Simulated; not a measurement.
# Si2Ba2Tl2, a composed functional: a self-consistent calculation at fixed positions

Program: an electronic-structure code (development build), plane waves with its own PAW datasets. The cell is a known structure type with other elements put in, at an estimated volume. It was generated, and needn't be a real material.

## Input

Lengths are in Å, energies in eV and positions fractional. Keys for the starting density, mixing and convergence are left out.

```yaml
crystal:
  lattice:
    - [2.376932, 4.116964, 0.0]
    - [-2.376932, 4.116964, 0.0]
    - [0.0, 0.0, 9.957924]
  atoms:
    - { symbol: Si, position: [0.3333, 0.3334, 0.25] }
    - { symbol: Si, position: [0.6666, 0.6667, 0.75] }
    - { symbol: Ba, position: [0.0, 0.0, 0.0] }
    - { symbol: Ba, position: [0.0, 0.0, 0.5] }
    - { symbol: Tl, position: [0.3333, 0.3334, 0.75] }
    - { symbol: Tl, position: [0.6666, 0.6667, 0.25] }
kpoints:
  mp_grid: { grid: [3, 3, 1], shift: [0, 0, 0] }
magnetization:
  spin_polarized: false
scf:
  occupations: { method: fermi_dirac }
hamiltonian:
  pseudopotentials: { kind: paw }
  xc: { preset: r2scan0, exx: 0.159 }
basis:
  ecutwfc: 500
```

## Result

The hybrid ran on the mesh above. Its free energy and density were then corrected to a 5×5×2 mesh, by adding the change that an r2SCAN run showed between the two meshes.

- Free energy: -36122.5366 eV per cell, -6020.4228 eV per atom (its zero depends on the PAW datasets)
- Valence electrons: 54
- k-points at the start of the run: 4
- Spin: not polarised

Electrons near each atom are the smooth valence density's integral over a sphere (radii in Å: Si 1.40, Ba 1.40, Tl 1.40). The spheres may overlap, only waves up to 11 Å⁻¹ are summed, and the values aren't ionic charges.

| Atom | Electrons |
|---|---|
| Si 1 | 3.06 |
| Si 2 | 3.06 |
| Ba 3 | 7.33 |
| Ba 4 | 7.33 |
| Tl 5 | 11.40 |
| Tl 6 | 11.40 |

Long-wave Fourier components of the smooth valence density, as its integral over the cell times exp(-iG·r), in electrons:

| h k l | d, Å | Re | Im |
|---|---|---|---|
| 0 0 2 | 4.979 | -12.6 | 0.00 |
| 0 1 0 | 4.117 | -0.57 | 0.00 |
| 1 0 0 | 4.117 | -0.57 | 0.00 |
| 1 1 0 | 4.117 | -0.57 | 0.00 |
| 0 1 1 | 3.805 | 11.7 | 0.00 |
| 0 1 -1 | 3.805 | -11.7 | 0.00 |
| 1 0 1 | 3.805 | 11.7 | 0.00 |
| 1 0 -1 | 3.805 | -11.7 | 0.00 |
| 1 1 1 | 3.805 | -11.7 | 0.00 |
| 1 1 -1 | 3.805 | 11.7 | 0.00 |
| 0 1 2 | 3.173 | 16.0 | 0.00 |
| 0 1 -2 | 3.173 | 16.0 | 0.00 |
| 1 0 2 | 3.173 | 16.0 | 0.00 |
| 1 0 -2 | 3.173 | 16.0 | 0.00 |

This state isn't known to be the ground state.
